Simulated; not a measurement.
# Mg2B3, LDA: a self-consistent calculation at fixed positions

Program: an electronic-structure code (development build), plane waves with its own PAW datasets. The cell is a crystal's, with a point defect. It was generated, and needn't be a real material.

## Input

Lengths are in Å, energies in eV and positions fractional. Keys for the starting density, mixing and convergence are left out.

```yaml
crystal:
  lattice:
    - [1.503017, 2.671621, -3.536653]
    - [-1.519723, 2.664453, -0.012769]
    - [1.587135, 2.686562, 3.584887]
  atoms:
    - { symbol: Mg, position: [0.987949, 0.029666, 0.00633] }
    - { symbol: Mg, position: [0.473886, 0.987694, 0.471561] }
    - { symbol: B, position: [0.407363, 0.332539, 0.934021] }
    - { symbol: B, position: [0.916025, 0.37581, 0.395793] }
    - { symbol: B, position: [0.587888, 0.663443, 0.080205] }
kpoints:
  mp_grid: { grid: [4, 7, 4], shift: [0.5, 0.0, 0.0] }
magnetization:
  spin_polarized: false
scf:
  occupations: { method: fermi_dirac }
  lower_state_search: "off"
hamiltonian:
  pseudopotentials: { kind: paw }
  xc: lda
basis:
  ecutwfc: 420
```

## Result

- Free energy: -4250.3211 eV per cell, -850.0642 eV per atom (its zero depends on the PAW datasets)
- Energy extrapolated to zero smearing: -4250.3022 eV per cell
- Valence electrons: 29
- k-points at the start of the run: 56
- Spin: not polarised

Electrons near each atom are the smooth valence density's integral over a sphere (radii in Å: Mg 1.40, B 1.15). The spheres may overlap, only waves up to 11 Å⁻¹ are summed, and the values aren't ionic charges.

| Atom | Electrons |
|---|---|
| Mg 1 | 9.29 |
| Mg 2 | 9.24 |
| B 3 | 2.89 |
| B 4 | 2.70 |
| B 5 | 3.24 |

Long-wave Fourier components of the smooth valence density, as its integral over the cell times exp(-iG·r), in electrons:

| h k l | d, Å | Re | Im |
|---|---|---|---|
| 0 0 1 | 4.318 | 2.23 | -3.24 |
| 1 0 0 | 4.225 | -1.59 | 0.24 |
| 1 0 -1 | 3.560 | 9.92 | 0.80 |
| 1 1 0 | 2.826 | -0.29 | -3.72 |
| 0 1 1 | 2.808 | 0.02 | -2.01 |
| 1 1 1 | 2.672 | 11.3 | 2.83 |
| 1 0 1 | 2.669 | 11.4 | 1.58 |
| 0 1 0 | 2.647 | 11.4 | -1.55 |
| 1 0 -2 | 2.187 | -0.81 | 1.50 |
| 0 0 2 | 2.159 | 12.6 | 1.97 |
| 2 0 -1 | 2.151 | 0.43 | 0.11 |
| 1 1 -1 | 2.143 | 13.0 | 0.25 |
| 0 1 2 | 2.141 | 12.0 | 0.51 |
| 2 1 0 | 2.133 | 12.3 | 1.74 |

This state isn't known to be the ground state.
